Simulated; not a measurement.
# Se8In2Sc3Na, a composed functional: a self-consistent calculation at fixed positions

Program: an electronic-structure code (development build), plane waves with its own PAW datasets. The cell is a known structure type with other elements put in, at an estimated volume. It was generated, and needn't be a real material.

## Input

Lengths are in Å, energies in eV and positions fractional. Keys for the starting density, mixing and convergence are left out.

```yaml
crystal:
  lattice:
    - [8.125137, 0.0, 0.0]
    - [-4.062568, 7.036576, 0.0]
    - [0.0, 0.0, 6.54854]
  atoms:
    - { symbol: Se, position: [0.33333, 0.66667, 0.76685] }
    - { symbol: Se, position: [0.66667, 0.33333, 0.23315] }
    - { symbol: Se, position: [0.65026, 0.82513, 0.23565] }
    - { symbol: Se, position: [0.17487, 0.82513, 0.23565] }
    - { symbol: Se, position: [0.17487, 0.34974, 0.23565] }
    - { symbol: Se, position: [0.82513, 0.65026, 0.76435] }
    - { symbol: Se, position: [0.82513, 0.17487, 0.76435] }
    - { symbol: Se, position: [0.34974, 0.17487, 0.76435] }
    - { symbol: In, position: [0.33333, 0.66667, 0.39265] }
    - { symbol: In, position: [0.66667, 0.33333, 0.60735] }
    - { symbol: Sc, position: [0.5, 0.0, 0.0] }
    - { symbol: Sc, position: [0.0, 0.5, 0.0] }
    - { symbol: Sc, position: [0.5, 0.5, 0.0] }
    - { symbol: Na, position: [0.0, 0.0, 0.5] }
kpoints:
  mp_grid: { grid: [3, 3, 3], shift: [0.0, 0.0, 0.0] }
magnetization:
  spin_polarized: false
scf:
  occupations: { method: fermi_dirac, width: 0.0235 }
  lower_state_search: "off"
hamiltonian:
  pseudopotentials: { kind: paw }
  xc: { exchange: r2scan, correlation: pbesol }
basis:
  ecutwfc: 500
```

## Result

- Free energy: -63057.6886 eV per cell, -4504.1206 eV per atom (its zero depends on the PAW datasets)
- Energy extrapolated to zero smearing: -63057.6886 eV per cell
- Valence electrons: 196
- k-points at the start of the run: 7
- Spin: not polarised

Electrons near each atom are the smooth valence density's integral over a sphere (radii in Å: Se 1.40, In 1.40, Sc 1.40, Na 1.40). The spheres may overlap, only waves up to 11 Å⁻¹ are summed, and the values aren't ionic charges.

| Atom | Electrons |
|---|---|
| Se 1 | 15.23 |
| Se 2 | 15.23 |
| Se 3 | 15.20 |
| Se 4 | 15.20 |
| Se 5 | 15.20 |
| Se 6 | 15.20 |
| Se 7 | 15.20 |
| Se 8 | 15.20 |
| In 9 | 11.72 |
| In 10 | 11.72 |
| Sc 11 | 9.28 |
| Sc 12 | 9.28 |
| Sc 13 | 9.28 |
| Na 14 | 8.19 |

Long-wave Fourier components of the smooth valence density, as its integral over the cell times exp(-iG·r), in electrons:

| h k l | d, Å | Re | Im |
|---|---|---|---|
| 0 1 0 | 7.037 | -17.9 | 0.00 |
| 1 0 0 | 7.037 | -17.9 | 0.00 |
| 1 -1 0 | 7.037 | -17.9 | 0.00 |
| 0 0 1 | 6.548 | 13.4 | 0.00 |
| 0 1 1 | 4.794 | 5.05 | 0.00 |
| 0 1 -1 | 4.794 | -22.7 | 0.00 |
| 1 0 1 | 4.794 | -22.7 | 0.00 |
| 1 0 -1 | 4.794 | 5.05 | 0.00 |
| 1 -1 1 | 4.794 | 5.05 | 0.00 |
| 1 -1 -1 | 4.794 | -22.7 | 0.00 |
| 1 1 0 | 4.063 | 18.7 | 0.00 |
| 1 -2 0 | 4.063 | 18.7 | 0.00 |
| 2 -1 0 | 4.063 | 18.7 | 0.00 |
| 0 2 0 | 3.518 | -28.3 | 0.00 |

This state isn't known to be the ground state.
